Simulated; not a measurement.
# NiN2Br2, r2SCANh: a self-consistent calculation at fixed positions

Program: an electronic-structure code (development build), plane waves with its own PAW datasets. The cell is a known structure type with other elements put in, then strained and with its atoms displaced. It was generated, and needn't be a real material.

## Input

Lengths are in Å, energies in eV and positions fractional. Keys for the starting density, mixing and convergence are left out.

```yaml
crystal:
  lattice:
    - [3.88819, 4.0459, -0.059555]
    - [4.037645, -4.195355, -0.030683]
    - [0.043589, 0.013947, -3.870617]
  atoms:
    - { symbol: Ni, position: [0.980411, 0.01272, 0.011], spin: 2.0 }
    - { symbol: "N", position: [0.236216, 0.745992, 0.022549] }
    - { symbol: "N", position: [0.767612, 0.254637, 0.993947] }
    - { symbol: Br, position: [0.24525, 0.218172, 0.500255] }
    - { symbol: Br, position: [0.761777, 0.769491, 0.522167] }
kpoints:
  mp_grid: { grid: [2, 2, 3], shift: [0, 0, 0] }
magnetization:
  spin_polarized: true
scf:
  occupations: { method: fermi_dirac, width: 0.0162 }
hamiltonian:
  pseudopotentials: { kind: paw }
  xc: r2scanh
basis:
  ecutwfc: 500
```

## Result

The hybrid ran on the mesh above. Its free energy and density were then corrected to a 3×3×5 mesh, by adding the change that an r2SCAN run showed between the two meshes.

- Free energy: -12191.9286 eV per cell, -2438.3857 eV per atom (its zero depends on the PAW datasets)
- Valence electrons: 42
- k-points at the start of the run: 8
- Spin: collinear
- Total spin moment of the cell: about -4.0 μB

Electrons near each atom are the smooth valence density's integral over a sphere (radii in Å: Ni 1.38, N 1.02, Br 1.40). The spheres may overlap, only waves up to 11 Å⁻¹ are summed, and the values aren't ionic charges. The spin moments are the program's own, from other spheres that don't overlap.

| Atom | Electrons | Spin moment, μB |
|---|---|---|
| Ni 1 | 17.28 | 1.24 |
| N 2 | 4.10 | -2.19 |
| N 3 | 4.21 | -1.86 |
| Br 4 | 6.00 | -0.04 |
| Br 5 | 6.01 | -0.04 |

Long-wave Fourier components of the smooth valence density, as its integral over the cell times exp(-iG·r), in electrons:

| h k l | d, Å | Re | Im |
|---|---|---|---|
| 0 1 0 | 5.818 | 17.8 | -1.24 |
| 1 0 0 | 5.606 | 17.5 | 1.96 |
| 1 -1 0 | 4.118 | 15.6 | 2.62 |
| 1 1 0 | 3.960 | 14.1 | 0.40 |
| 0 0 1 | 3.870 | 13.9 | -0.82 |
| 0 1 1 | 3.239 | 12.6 | -2.07 |
| 1 0 1 | 3.217 | 13.1 | 0.85 |
| 0 1 -1 | 3.205 | 12.4 | -0.29 |
| 1 0 -1 | 3.153 | 14.8 | 2.71 |
| 0 2 0 | 2.909 | 1.94 | -2.48 |
| 1 -1 1 | 2.831 | 1.96 | 2.79 |
| 1 -1 -1 | 2.809 | 1.80 | 3.22 |
| 2 0 0 | 2.803 | 1.94 | 3.54 |
| 1 1 1 | 2.800 | 23.7 | -0.98 |

This state isn't known to be the ground state.
